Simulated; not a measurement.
# F12Zn2Ag2, r2SCAN: a self-consistent calculation at fixed positions

Program: an electronic-structure code (development build), plane waves with its own PAW datasets. The cell is a known structure type with other elements put in, at an estimated volume. It was generated, and needn't be a real material.

## Input

Lengths are in Å, energies in eV and positions fractional. Keys for the starting density, mixing and convergence are left out.

```yaml
crystal:
  lattice:
    - [4.913835, 0.0, 0.0]
    - [0.0, 4.913835, 0.0]
    - [0.0, 0.0, 9.449213]
  atoms:
    - { symbol: F, position: [0.733, 0.733, 0.0] }
    - { symbol: F, position: [0.267, 0.733, 0.5] }
    - { symbol: F, position: [0.267, 0.267, 0.0] }
    - { symbol: F, position: [0.733, 0.267, 0.5] }
    - { symbol: F, position: [0.812, 0.188, 0.135] }
    - { symbol: F, position: [0.812, 0.812, 0.635] }
    - { symbol: F, position: [0.188, 0.812, 0.135] }
    - { symbol: F, position: [0.188, 0.188, 0.635] }
    - { symbol: F, position: [0.812, 0.812, 0.365] }
    - { symbol: F, position: [0.812, 0.188, 0.865] }
    - { symbol: F, position: [0.188, 0.188, 0.365] }
    - { symbol: F, position: [0.188, 0.812, 0.865] }
    - { symbol: Zn, position: [0.0, 0.0, 0.0] }
    - { symbol: Zn, position: [0.0, 0.0, 0.5] }
    - { symbol: Ag, position: [0.5, 0.5, 0.25] }
    - { symbol: Ag, position: [0.5, 0.5, 0.75] }
kpoints:
  mp_grid: { grid: [4, 4, 2], shift: [0.0, 0.0, 0.0] }
magnetization:
  spin_polarized: false
scf:
  occupations: { method: fermi_dirac }
  lower_state_search: "off"
hamiltonian:
  pseudopotentials: { kind: paw }
  xc: r2scan
basis:
  ecutwfc: 500
```

## Result

- Free energy: -31559.3445 eV per cell, -1972.4590 eV per atom (its zero depends on the PAW datasets)
- Energy extrapolated to zero smearing: -31559.0603 eV per cell
- Valence electrons: 146
- k-points at the start of the run: 12
- Spin: not polarised

Electrons near each atom are the smooth valence density's integral over a sphere (radii in Å: F 0.96, Zn 1.40, Ag 1.40). The spheres may overlap, only waves up to 11 Å⁻¹ are summed, and the values aren't ionic charges.

| Atom | Electrons |
|---|---|
| F 1 | 6.60 |
| F 2 | 6.60 |
| F 3 | 6.60 |
| F 4 | 6.60 |
| F 5 | 6.64 |
| F 6 | 6.64 |
| F 7 | 6.64 |
| F 8 | 6.64 |
| F 9 | 6.64 |
| F 10 | 6.64 |
| F 11 | 6.64 |
| F 12 | 6.64 |
| Zn 13 | 13.09 |
| Zn 14 | 13.09 |
| Ag 15 | 17.41 |
| Ag 16 | 17.41 |

Long-wave Fourier components of the smooth valence density, as its integral over the cell times exp(-iG·r), in electrons:

| h k l | d, Å | Re | Im |
|---|---|---|---|
| 0 1 0 | 4.914 | 5.16 | 0.00 |
| 1 0 0 | 4.914 | 5.16 | 0.00 |
| 0 0 2 | 4.725 | 7.68 | 0.00 |
| 1 1 0 | 3.475 | 51.6 | 0.00 |
| 1 -1 0 | 3.475 | 51.6 | 0.00 |
| 0 1 2 | 3.406 | 39.6 | 0.00 |
| 0 1 -2 | 3.406 | 39.6 | 0.00 |
| 1 0 2 | 3.406 | 39.6 | 0.00 |
| 1 0 -2 | 3.406 | 39.6 | 0.00 |
| 1 1 1 | 3.261 | 3.31 | 0.00 |
| 1 1 -1 | 3.261 | 3.31 | 0.00 |
| 1 -1 1 | 3.261 | -3.31 | 0.00 |
| 1 -1 -1 | 3.261 | -3.31 | 0.00 |
| 1 1 2 | 2.799 | -8.80 | 0.00 |

This state isn't known to be the ground state.
